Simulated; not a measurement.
# F12I2Pd2, a composed functional: a self-consistent calculation at fixed positions

Program: an electronic-structure code (development build), plane waves with its own PAW datasets. The cell is a known structure type with other elements put in, at an estimated volume. It was generated, and needn't be a real material.

## Input

Lengths are in Å, energies in eV and positions fractional. Keys for the starting density, mixing and convergence are left out.

```yaml
crystal:
  lattice:
    - [5.49374969, 0.0, 0.0]
    - [0.0, 5.91429419, 0.0]
    - [-1.75198885, 0.0, 8.69671994]
  atoms:
    - { symbol: F, position: [0.353, 0.061, 0.293] }
    - { symbol: F, position: [0.647, 0.561, 0.707] }
    - { symbol: F, position: [0.807, 0.902, 0.424] }
    - { symbol: F, position: [0.193, 0.402, 0.576] }
    - { symbol: F, position: [0.724, 0.46, 0.377] }
    - { symbol: F, position: [0.276, 0.96, 0.623] }
    - { symbol: F, position: [0.291, 0.014, 0.954] }
    - { symbol: F, position: [0.709, 0.514, 0.046] }
    - { symbol: F, position: [0.182, 0.428, 0.922] }
    - { symbol: F, position: [0.818, 0.928, 0.078] }
    - { symbol: I, position: [0.453, 0.248, 0.6721] }
    - { symbol: I, position: [0.547, 0.748, 0.3279] }
    - { symbol: Pd, position: [0.2596, 0.25, 0.0917] }
    - { symbol: Pd, position: [0.7404, 0.75, 0.9083] }
    - { symbol: F, position: [0.228, 0.547, 0.228] }
    - { symbol: F, position: [0.772, 0.047, 0.772] }
kpoints:
  mp_grid: { grid: [4, 3, 2], shift: [0.0, 0.0, 0.0] }
magnetization:
  spin_polarized: false
scf:
  occupations: { method: fermi_dirac }
  lower_state_search: "off"
hamiltonian:
  pseudopotentials: { kind: paw }
  xc: { exchange: { pbe: 0.32, rpw86: 0.68 }, correlation: pbe }
basis:
  ecutwfc: 420
```

## Result

- Free energy: -38846.0946 eV per cell, -2427.8809 eV per atom (its zero depends on the PAW datasets)
- Energy extrapolated to zero smearing: -38845.8969 eV per cell
- Valence electrons: 154
- k-points at the start of the run: 12
- Spin: not polarised

Electrons near each atom are the smooth valence density's integral over a sphere (radii in Å: F 0.96, I 1.40, Pd 1.40). The spheres may overlap, only waves up to 11 Å⁻¹ are summed, and the values aren't ionic charges.

| Atom | Electrons |
|---|---|
| F 1 | 6.68 |
| F 2 | 6.68 |
| F 3 | 6.79 |
| F 4 | 6.79 |
| F 5 | 6.66 |
| F 6 | 6.66 |
| F 7 | 6.64 |
| F 8 | 6.64 |
| F 9 | 6.68 |
| F 10 | 6.68 |
| I 11 | 15.45 |
| I 12 | 15.45 |
| Pd 13 | 17.48 |
| Pd 14 | 17.48 |
| F 15 | 6.65 |
| F 16 | 6.65 |

Long-wave Fourier components of the smooth valence density, as its integral over the cell times exp(-iG·r), in electrons:

| h k l | d, Å | Re | Im |
|---|---|---|---|
| 0 0 1 | 8.697 | 15.2 | 0.00 |
| 1 0 0 | 5.386 | -29.5 | 0.00 |
| 1 0 -1 | 5.046 | 20.3 | 0.00 |
| 0 1 1 | 4.891 | 10.4 | 3.16 |
| 0 1 -1 | 4.891 | -10.4 | -3.16 |
| 0 0 2 | 4.348 | -0.10 | 0.00 |
| 1 0 1 | 4.221 | 3.08 | 0.00 |
| 1 1 0 | 3.982 | -43.5 | -1.71 |
| 1 -1 0 | 3.982 | 43.5 | -1.71 |
| 1 1 -1 | 3.839 | -5.94 | -0.25 |
| 1 -1 -1 | 3.839 | 5.94 | -0.25 |
| 1 0 -2 | 3.766 | 52.0 | 0.00 |
| 0 1 2 | 3.503 | -36.0 | 2.43 |
| 0 1 -2 | 3.503 | 36.0 | -2.43 |

This state isn't known to be the ground state.
